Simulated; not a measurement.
# Ba2CoO6W, a composed functional: a self-consistent calculation at fixed positions

Program: an electronic-structure code (development build), plane waves with its own PAW datasets. The cell is disordered. It was generated, and needn't be a real material.

## Input

Lengths are in Å, energies in eV and positions fractional. Keys for the starting density, mixing and convergence are left out.

```yaml
crystal:
  lattice:
    - [4.502464, 0.572328, 0.014498]
    - [-0.224456, 5.395704, 0.08503]
    - [-0.38476, 0.252766, 5.864122]
  atoms:
    - { symbol: Ba, position: [0.003994, 0.514483, 0.493152] }
    - { symbol: Ba, position: [0.530306, 0.66975, 0.891901] }
    - { symbol: Co, position: [0.782824, 0.151454, 0.895249] }
    - { symbol: O, position: [0.338832, 0.251341, 0.060029] }
    - { symbol: O, position: [0.059795, 0.473344, 0.003856] }
    - { symbol: O, position: [0.146947, 0.795884, 0.165402] }
    - { symbol: O, position: [0.901021, 0.0544, 0.50423] }
    - { symbol: O, position: [0.488212, 0.529351, 0.304836] }
    - { symbol: O, position: [0.739643, 0.872402, 0.235393] }
    - { symbol: W, position: [0.407679, 0.032516, 0.456887] }
kpoints:
  mp_grid: { grid: [4, 4, 3], shift: [0.0, 0.5, 0.5] }
magnetization:
  spin_polarized: false
scf:
  occupations: { method: fermi_dirac, width: 0.0258 }
  lower_state_search: "off"
hamiltonian:
  pseudopotentials: { kind: paw }
  xc: { exchange: r2scan, correlation: pbesol }
basis:
  ecutwfc: 500
```

## Result

- Free energy: -30897.9024 eV per cell, -3089.7902 eV per atom (its zero depends on the PAW datasets)
- Energy extrapolated to zero smearing: -30897.8899 eV per cell
- Valence electrons: 87
- k-points at the start of the run: 24
- Spin: not polarised

Electrons near each atom are the smooth valence density's integral over a sphere (radii in Å: Ba 1.40, Co 1.39, O 0.95, W 1.40). The spheres may overlap, only waves up to 11 Å⁻¹ are summed, and the values aren't ionic charges.

| Atom | Electrons |
|---|---|
| Ba 1 | 7.55 |
| Ba 2 | 7.54 |
| Co 3 | 16.03 |
| O 4 | 5.43 |
| O 5 | 5.52 |
| O 6 | 5.46 |
| O 7 | 5.57 |
| O 8 | 5.52 |
| O 9 | 5.54 |
| W 10 | 11.90 |

Long-wave Fourier components of the smooth valence density, as its integral over the cell times exp(-iG·r), in electrons:

| h k l | d, Å | Re | Im |
|---|---|---|---|
| 0 0 1 | 5.860 | 6.20 | -7.11 |
| 0 1 0 | 5.370 | 9.16 | -6.02 |
| 1 0 0 | 4.514 | -1.49 | 7.20 |
| 0 1 1 | 4.097 | 4.59 | -3.97 |
| 0 1 -1 | 3.834 | -16.6 | -7.14 |
| 1 0 -1 | 3.688 | 12.7 | 2.20 |
| 1 1 0 | 3.616 | 2.93 | 7.72 |
| 1 0 1 | 3.474 | -7.87 | 9.72 |
| 1 -1 0 | 3.314 | -8.56 | 11.5 |
| 1 1 -1 | 3.084 | 5.47 | -0.29 |
| 1 1 1 | 3.071 | 11.3 | 13.6 |
| 1 -1 -1 | 2.998 | 6.19 | 17.4 |
| 0 0 2 | 2.930 | 15.0 | 14.0 |
| 1 -1 1 | 2.783 | -10.5 | -0.08 |

This state isn't known to be the ground state.
